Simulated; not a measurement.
# CrF6Cs2Na, BLYP: a self-consistent calculation at fixed positions

Program: an electronic-structure code (development build), plane waves with its own PAW datasets. The cell is a known structure type with other elements put in, at an estimated volume. It was generated, and needn't be a real material.

## Input

Lengths are in Å, energies in eV and positions fractional. Keys for the starting density, mixing and convergence are left out.

```yaml
crystal:
  lattice:
    - [0.0, 4.222283, 4.222283]
    - [4.222283, 0.0, 4.222283]
    - [4.222283, 4.222283, 0.0]
  atoms:
    - { symbol: Cr, position: [0.0, 0.0, 0.0] }
    - { symbol: F, position: [0.7707, 0.2293, 0.2293] }
    - { symbol: F, position: [0.2293, 0.7707, 0.2293] }
    - { symbol: F, position: [0.2293, 0.7707, 0.7707] }
    - { symbol: F, position: [0.7707, 0.2293, 0.7707] }
    - { symbol: F, position: [0.2293, 0.2293, 0.7707] }
    - { symbol: F, position: [0.7707, 0.7707, 0.2293] }
    - { symbol: Cs, position: [0.25, 0.25, 0.25] }
    - { symbol: Cs, position: [0.75, 0.75, 0.75] }
    - { symbol: Na, position: [0.5, 0.5, 0.5] }
kpoints:
  mp_grid: { grid: [4, 4, 4], shift: [0.0, 0.0, 0.0] }
magnetization:
  spin_polarized: false
scf:
  occupations: { method: fermi_dirac }
  lower_state_search: "off"
hamiltonian:
  pseudopotentials: { kind: paw }
  xc: blyp
basis:
  ecutwfc: 420
```

## Result

- Free energy: -21127.5697 eV per cell, -2112.7570 eV per atom (its zero depends on the PAW datasets)
- Energy extrapolated to zero smearing: -21127.3643 eV per cell
- Valence electrons: 83
- k-points at the start of the run: 8
- Spin: not polarised

Electrons near each atom are the smooth valence density's integral over a sphere (radii in Å: Cr 1.40, F 0.96, Cs 1.40, Na 1.40). The spheres may overlap, only waves up to 11 Å⁻¹ are summed, and the values aren't ionic charges.

| Atom | Electrons |
|---|---|
| Cr 1 | 14.14 |
| F 2 | 6.73 |
| F 3 | 6.73 |
| F 4 | 6.73 |
| F 5 | 6.73 |
| F 6 | 6.73 |
| F 7 | 6.73 |
| Cs 8 | 6.75 |
| Cs 9 | 6.75 |
| Na 10 | 8.43 |

Long-wave Fourier components of the smooth valence density, as the integral over the cell of the density times exp(-iG·r), in electrons:

| h k l | d, Å | Re | Im |
|---|---|---|---|
| 0 0 1 | 4.875 | 8.82 | 0.00 |
| 0 1 0 | 4.875 | 8.82 | 0.00 |
| 1 0 0 | 4.875 | 8.82 | 0.00 |
| 1 1 1 | 4.875 | 8.82 | 0.00 |
| 0 1 1 | 4.222 | 21.3 | 0.00 |
| 1 0 1 | 4.222 | 21.3 | 0.00 |
| 1 1 0 | 4.222 | 21.3 | 0.00 |
| 0 1 -1 | 2.986 | 11.5 | 0.00 |
| 1 0 -1 | 2.986 | 11.5 | 0.00 |
| 1 1 2 | 2.986 | 11.5 | 0.00 |
| 1 2 1 | 2.986 | 11.5 | 0.00 |
| 1 -1 0 | 2.986 | 11.5 | 0.00 |
| 2 1 1 | 2.986 | 11.5 | 0.00 |
| 0 1 2 | 2.546 | 0.86 | 0.00 |

This state isn't known to be the ground state. Spin polarisation was switched off, and a magnetic state may lie much lower.
